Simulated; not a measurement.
# Sc8Hg8, PBE: a self-consistent calculation at fixed positions

Program: an electronic-structure code (development build), plane waves with its own PAW datasets. The cell is disordered. It was generated, and needn't be a real material.

## Input

Lengths are in Å, energies in eV and positions fractional. Keys for the starting density, mixing and convergence are left out.

```yaml
crystal:
  lattice:
    - [7.025285, -0.358206, 0.848191]
    - [1.261914, 6.809348, -1.982848]
    - [1.390628, 5.233451, 5.873897]
  atoms:
    - { symbol: Sc, position: [0.843947, 0.183245, 0.162456] }
    - { symbol: Sc, position: [0.509086, 0.600854, 0.278554] }
    - { symbol: Sc, position: [0.691757, 0.144603, 0.56348] }
    - { symbol: Sc, position: [0.633539, 0.699906, 0.860515] }
    - { symbol: Sc, position: [0.118459, 0.744898, 0.426945] }
    - { symbol: Sc, position: [0.482725, 0.443737, 0.707656] }
    - { symbol: Sc, position: [0.266604, 0.914246, 0.985508] }
    - { symbol: Sc, position: [0.945485, 0.33577, 0.735841] }
    - { symbol: Hg, position: [0.626106, 0.837286, 0.440986] }
    - { symbol: Hg, position: [0.079586, 0.119562, 0.42612] }
    - { symbol: Hg, position: [0.146404, 0.504023, 0.238374] }
    - { symbol: Hg, position: [0.878471, 0.782442, 0.17385] }
    - { symbol: Hg, position: [0.296257, 0.846265, 0.65813] }
    - { symbol: Hg, position: [0.241874, 0.273628, 0.06648] }
    - { symbol: Hg, position: [0.01674, 0.606088, 0.913504] }
    - { symbol: Hg, position: [0.304482, 0.241044, 0.558795] }
kpoints:
  mp_grid: { grid: [3, 3, 3], shift: [0.5, 0.5, 0.0] }
magnetization:
  spin_polarized: false
scf:
  occupations: { method: fermi_dirac }
  lower_state_search: "off"
hamiltonian:
  pseudopotentials: { kind: paw }
  xc: pbe
basis:
  ecutwfc: 420
```

## Result

- Free energy: -127587.2647 eV per cell, -7974.2040 eV per atom (its zero depends on the PAW datasets)
- Energy extrapolated to zero smearing: -127586.9513 eV per cell
- Valence electrons: 248
- k-points at the start of the run: 14
- Spin: not polarised

Electrons near each atom are the smooth valence density's integral over a sphere (radii in Å: Sc 1.40, Hg 1.40). The spheres may overlap, only waves up to 11 Å⁻¹ are summed, and the values aren't ionic charges.

| Atom | Electrons |
|---|---|
| Sc 1 | 9.59 |
| Sc 2 | 9.65 |
| Sc 3 | 9.62 |
| Sc 4 | 9.52 |
| Sc 5 | 9.66 |
| Sc 6 | 9.62 |
| Sc 7 | 9.57 |
| Sc 8 | 9.47 |
| Hg 9 | 18.92 |
| Hg 10 | 19.15 |
| Hg 11 | 19.11 |
| Hg 12 | 18.91 |
| Hg 13 | 19.03 |
| Hg 14 | 18.91 |
| Hg 15 | 18.87 |
| Hg 16 | 19.04 |

Long-wave Fourier components of the smooth valence density, as its integral over the cell times exp(-iG·r), in electrons:

| h k l | d, Å | Re | Im |
|---|---|---|---|
| 0 0 1 | 6.988 | -20.0 | -16.2 |
| 1 0 0 | 6.899 | 26.2 | -41.2 |
| 0 1 0 | 6.442 | -4.18 | 12.7 |
| 0 1 1 | 6.319 | -27.0 | 11.4 |
| 1 0 1 | 5.519 | 31.5 | -21.9 |
| 1 1 1 | 5.140 | 8.45 | 26.6 |
| 1 -1 0 | 4.733 | 17.5 | 14.6 |
| 1 1 0 | 4.685 | -32.1 | 0.06 |
| 1 0 -1 | 4.465 | 18.6 | 28.0 |
| 1 -1 -1 | 4.293 | -32.4 | 11.8 |
| 0 1 -1 | 3.950 | -33.6 | 9.83 |
| 0 1 2 | 3.865 | 5.04 | -25.1 |
| 1 1 2 | 3.750 | -8.96 | -9.90 |
| 1 -1 1 | 3.627 | 15.9 | -38.8 |

This state isn't known to be the ground state.
